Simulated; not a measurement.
# F12V2Ag, r2SCAN: a self-consistent calculation at fixed positions

Program: an electronic-structure code (development build), plane waves with its own PAW datasets. The cell is a known structure type with other elements put in, at an estimated volume. It was generated, and needn't be a real material.

## Input

Lengths are in Å, energies in eV and positions fractional. Keys for the starting density, mixing and convergence are left out.

```yaml
crystal:
  lattice:
    - [8.975626, 0.0, 0.0]
    - [-1.332212, 2.851845, 4.46975]
    - [-0.137741, -2.571878, 4.46975]
  atoms:
    - { symbol: F, position: [0.1305, 0.73, 0.2429] }
    - { symbol: F, position: [0.8695, 0.27, 0.7571] }
    - { symbol: F, position: [0.2028, 0.2856, 0.628] }
    - { symbol: F, position: [0.7972, 0.7144, 0.372] }
    - { symbol: F, position: [0.436, 0.7349, 0.2823] }
    - { symbol: F, position: [0.564, 0.2651, 0.7177] }
    - { symbol: F, position: [0.3712, 0.2704, 0.2008] }
    - { symbol: F, position: [0.6288, 0.7296, 0.7992] }
    - { symbol: F, position: [0.081, 0.258, 0.1814] }
    - { symbol: F, position: [0.919, 0.742, 0.8186] }
    - { symbol: V, position: [0.2694, 0.5109, 0.2237] }
    - { symbol: V, position: [0.7306, 0.4891, 0.7763] }
    - { symbol: F, position: [0.2775, 0.7342, 0.8237] }
    - { symbol: F, position: [0.7225, 0.2658, 0.1763] }
    - { symbol: Ag, position: [0.0, 0.0, 0.0] }
kpoints:
  mp_grid: { grid: [2, 4, 4], shift: [0.5, 0.0, 0.0] }
magnetization:
  spin_polarized: false
scf:
  occupations: { method: fermi_dirac }
  lower_state_search: "off"
hamiltonian:
  pseudopotentials: { kind: paw }
  xc: r2scan
basis:
  ecutwfc: 500
```

## Result

- Free energy: -23157.7024 eV per cell, -1543.8468 eV per atom (its zero depends on the PAW datasets)
- Energy extrapolated to zero smearing: -23157.6324 eV per cell
- Valence electrons: 129
- k-points at the start of the run: 16
- Spin: not polarised

Electrons near each atom are the smooth valence density's integral over a sphere (radii in Å: F 0.96, V 1.40, Ag 1.40). The spheres may overlap, only waves up to 11 Å⁻¹ are summed, and the values aren't ionic charges.

| Atom | Electrons |
|---|---|
| F 1 | 6.71 |
| F 2 | 6.71 |
| F 3 | 6.67 |
| F 4 | 6.67 |
| F 5 | 6.64 |
| F 6 | 6.64 |
| F 7 | 6.64 |
| F 8 | 6.64 |
| F 9 | 6.72 |
| F 10 | 6.72 |
| V 11 | 13.31 |
| V 12 | 13.31 |
| F 13 | 6.63 |
| F 14 | 6.63 |
| Ag 15 | 18.09 |

Long-wave Fourier components of the smooth valence density, as its integral over the cell times exp(-iG·r), in electrons:

| h k l | d, Å | Re | Im |
|---|---|---|---|
| 1 0 0 | 8.664 | 15.8 | 0.00 |
| 0 1 0 | 4.701 | -13.7 | 0.00 |
| 1 -1 0 | 4.673 | 17.1 | 0.00 |
| 0 0 1 | 4.572 | 22.6 | 0.00 |
| 0 1 1 | 4.470 | 13.2 | 0.00 |
| 2 0 0 | 4.332 | -12.2 | 0.00 |
| 1 -1 -1 | 4.244 | -11.0 | 0.00 |
| 1 0 1 | 4.217 | -11.4 | 0.00 |
| 1 0 -1 | 3.890 | 41.3 | 0.00 |
| 1 1 1 | 3.747 | 40.1 | 0.00 |
| 1 1 0 | 3.744 | 17.0 | 0.00 |
| 2 -1 0 | 3.701 | 39.8 | 0.00 |
| 2 -1 -1 | 3.378 | 19.9 | 0.00 |
| 2 0 1 | 3.310 | 16.9 | 0.00 |

This state isn't known to be the ground state.
